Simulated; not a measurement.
# Ti2O4, r2SCAN with spin-orbit coupling: a self-consistent calculation at fixed positions

Program: an electronic-structure code (development build), plane waves with its own PAW datasets. The cell is strained, with displaced atoms. It was generated, and needn't be a real material.

## Input

Lengths are in Å, energies in eV and positions fractional. Keys for the starting density, mixing and convergence are left out.

```yaml
crystal:
  lattice:
    - [-2.01961732, 2.00550006, 4.85244638]
    - [1.93002606, -1.92020794, 4.78293437]
    - [1.96806923, 1.86865984, -4.81854478]
  atoms:
    - { symbol: Ti, position: [0.00606508, 0.99840177, 0.01084711], spin: 1, spin_axis: [0.35587, 0.3379, -0.87131] }
    - { symbol: Ti, position: [0.7450239, 0.25246474, 0.49857293], spin: 1, spin_axis: [0.35587, 0.3379, -0.87131] }
    - { symbol: O, position: [0.18427912, 0.18135604, 0.00853167] }
    - { symbol: O, position: [0.92418299, 0.42894086, 0.49826505] }
    - { symbol: O, position: [0.56777439, 0.07713236, 0.50186917] }
    - { symbol: O, position: [0.81526645, 0.82189041, 0.98811407] }
kpoints:
  mp_grid: { grid: [5, 5, 7], shift: [0.5, 0.0, 0.0] }
magnetization:
  noncollinear: true
  spin_orbit: true
scf:
  occupations: { method: fermi_dirac }
hamiltonian:
  pseudopotentials: { kind: paw_fr }
  xc: r2scan
basis:
  ecutwfc: 500
```

## Result

- Free energy: -7286.9212 eV per cell, -1214.4869 eV per atom (its zero depends on the PAW datasets)
- Energy extrapolated to zero smearing: -7286.9212 eV per cell
- Valence electrons: 48
- k-points at the start of the run: 175
- Spin: spinor wavefunctions, with every site's spin moment under 0.01 μB

Electrons near each atom are the smooth valence density's integral over a sphere (radii in Å: Ti 1.40, O 0.95). The spheres may overlap, only waves up to 11 Å⁻¹ are summed, and the values aren't ionic charges.

| Atom | Electrons |
|---|---|
| Ti 1 | 12.65 |
| Ti 2 | 12.56 |
| O 3 | 5.86 |
| O 4 | 5.88 |
| O 5 | 5.88 |
| O 6 | 5.92 |

Long-wave Fourier components of the smooth valence density, as its integral over the cell times exp(-iG·r), in electrons:

| h k l | d, Å | Re | Im |
|---|---|---|---|
| 1 1 -1 | 4.816 | 0.10 | 0.47 |
| 1 0 -1 | 3.635 | 13.0 | -12.2 |
| 1 0 0 | 3.615 | 11.7 | 12.1 |
| 0 1 0 | 3.590 | 12.1 | -12.5 |
| 0 1 -1 | 3.572 | 13.1 | 12.9 |
| 1 -1 0 | 2.784 | 0.01 | -0.93 |
| 0 0 1 | 2.711 | -0.03 | -0.40 |
| 2 1 -2 | 2.500 | -1.67 | -1.00 |
| 2 1 -1 | 2.493 | -1.65 | 1.85 |
| 1 2 -1 | 2.456 | -1.69 | -1.14 |
| 1 2 -2 | 2.451 | -1.79 | 2.68 |
| 2 0 -1 | 2.437 | 2.24 | 0.07 |
| 2 2 -2 | 2.408 | 7.78 | 0.59 |
| 0 2 -1 | 2.384 | 2.72 | 0.60 |

This state isn't known to be the ground state.
